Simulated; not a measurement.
# Li16Cl15, PBE: a self-consistent calculation at fixed positions

Program: an electronic-structure code (development build), plane waves with its own PAW datasets. The cell is a crystal's, with a point defect. It was generated, and needn't be a real material.

## Input

Lengths are in Å, energies in eV and positions fractional. Keys for the starting density, mixing and convergence are left out.

```yaml
crystal:
  lattice:
    - [-5.19607123, 5.19607123, 5.19607123]
    - [5.19607123, -5.19607123, 5.19607123]
    - [5.19607123, 5.19607123, -5.19607123]
  atoms:
    - { symbol: Li, position: [0.999648569, 0.999648569, 0.0], spin: 0.1667 }
    - { symbol: Li, position: [0.999648569, 0.25, 0.749648569], spin: 0.1667 }
    - { symbol: Li, position: [0.0, 0.5, 0.5] }
    - { symbol: Li, position: [0.0, 0.75, 0.25] }
    - { symbol: Li, position: [0.25, 0.999648569, 0.749648569], spin: 0.1667 }
    - { symbol: Li, position: [0.25, 0.25, 0.5] }
    - { symbol: Li, position: [0.25, 0.500351431, 0.250351431], spin: 0.1667 }
    - { symbol: Li, position: [0.25, 0.75, 0.0] }
    - { symbol: Li, position: [0.5, 0.0, 0.5] }
    - { symbol: Li, position: [0.500351431, 0.25, 0.250351431], spin: 0.1667 }
    - { symbol: Li, position: [0.500351431, 0.500351431, 0.0], spin: 0.1667 }
    - { symbol: Li, position: [0.5, 0.75, 0.75] }
    - { symbol: Li, position: [0.75, 0.0, 0.25] }
    - { symbol: Li, position: [0.75, 0.25, 0.0] }
    - { symbol: Li, position: [0.75, 0.5, 0.75] }
    - { symbol: Li, position: [0.75, 0.75, 0.5] }
    - { symbol: Cl, position: [0.5, 0.5, 0.5] }
    - { symbol: Cl, position: [0.5, 0.75, 0.25] }
    - { symbol: Cl, position: [0.5, 0.0, 0.0] }
    - { symbol: Cl, position: [0.5, 0.25, 0.75] }
    - { symbol: Cl, position: [0.75, 0.5, 0.25] }
    - { symbol: Cl, position: [0.75, 0.75, 0.0] }
    - { symbol: Cl, position: [0.75, 0.0, 0.75] }
    - { symbol: Cl, position: [0.75, 0.25, 0.5] }
    - { symbol: Cl, position: [0.0, 0.5, 0.0] }
    - { symbol: Cl, position: [0.0, 0.75, 0.75] }
    - { symbol: Cl, position: [0.0, 0.0, 0.5] }
    - { symbol: Cl, position: [0.0, 0.25, 0.25] }
    - { symbol: Cl, position: [0.25, 0.5, 0.75] }
    - { symbol: Cl, position: [0.25, 0.75, 0.5] }
    - { symbol: Cl, position: [0.25, 0.0, 0.25] }
kpoints:
  mp_grid: { grid: [3, 3, 3], shift: [0.0, 0.0, 0.0] }
magnetization:
  spin_polarized: true
scf:
  occupations: { method: fermi_dirac }
hamiltonian:
  pseudopotentials: { kind: paw }
  xc: pbe
basis:
  ecutwfc: 420
```

## Result

- Free energy: -19521.2931 eV per cell, -629.7191 eV per atom (its zero depends on the PAW datasets)
- Energy extrapolated to zero smearing: -19521.2905 eV per cell
- Valence electrons: 153
- k-points at the start of the run: 4
- Spin: collinear
- Total spin moment of the cell: about -1.0 μB

Electrons near each atom are the smooth valence density's integral over a sphere (radii in Å: Li 1.40, Cl 1.28). The spheres may overlap, only waves up to 11 Å⁻¹ are summed, and the values aren't ionic charges. The spin moments are the program's own, from other spheres that don't overlap.

| Atom | Electrons | Spin moment, μB |
|---|---|---|
| Li 1 | 2.53 | -0.02 |
| Li 2 | 2.53 | -0.02 |
| Li 3 | 2.58 | 0.00 |
| Li 4 | 2.58 | 0.00 |
| Li 5 | 2.53 | -0.02 |
| Li 6 | 2.58 | 0.00 |
| Li 7 | 2.53 | -0.02 |
| Li 8 | 2.58 | 0.00 |
| Li 9 | 2.58 | 0.00 |
| Li 10 | 2.53 | -0.02 |
| Li 11 | 2.53 | -0.02 |
| Li 12 | 2.58 | 0.00 |
| Li 13 | 2.58 | 0.00 |
| Li 14 | 2.58 | 0.00 |
| Li 15 | 2.58 | 0.00 |
| Li 16 | 2.58 | 0.00 |
| Cl 17 | 6.26 | -0.01 |
| Cl 18 | 6.26 | -0.01 |
| Cl 19 | 6.26 | -0.01 |
| Cl 20 | 6.26 | -0.01 |
| Cl 21 | 6.26 | -0.01 |
| Cl 22 | 6.26 | 0.00 |
| Cl 23 | 6.26 | -0.01 |
| Cl 24 | 6.26 | 0.00 |
| Cl 25 | 6.26 | -0.01 |
| Cl 26 | 6.26 | -0.01 |
| Cl 27 | 6.26 | -0.01 |
| Cl 28 | 6.26 | -0.01 |
| Cl 29 | 6.26 | -0.01 |
| Cl 30 | 6.26 | 0.00 |
| Cl 31 | 6.26 | -0.01 |

Long-wave Fourier components of the smooth valence density, as its integral over the cell times exp(-iG·r), in electrons:

| h k l | d, Å | Re | Im |
|---|---|---|---|
| 0 0 1 | 7.348 | -6.24 | 0.00 |
| 0 1 0 | 7.348 | 0.00 | 6.24 |
| 0 1 -1 | 7.348 | 0.00 | 6.24 |
| 1 0 0 | 7.348 | 0.00 | 6.24 |
| 1 0 -1 | 7.348 | 0.00 | 6.24 |
| 1 -1 0 | 7.348 | -6.24 | 0.00 |
| 1 1 -1 | 5.196 | 5.54 | 0.00 |
| 1 -1 1 | 5.196 | -5.54 | 0.00 |
| 1 -1 -1 | 5.196 | -5.54 | 0.00 |
| 0 1 1 | 4.243 | 0.00 | 4.96 |
| 0 1 -2 | 4.243 | 0.00 | 4.96 |
| 0 2 -1 | 4.243 | 4.96 | 0.00 |
| 1 0 1 | 4.243 | 0.00 | 4.96 |
| 1 0 -2 | 4.243 | 0.00 | 4.96 |

This state isn't known to be the ground state.
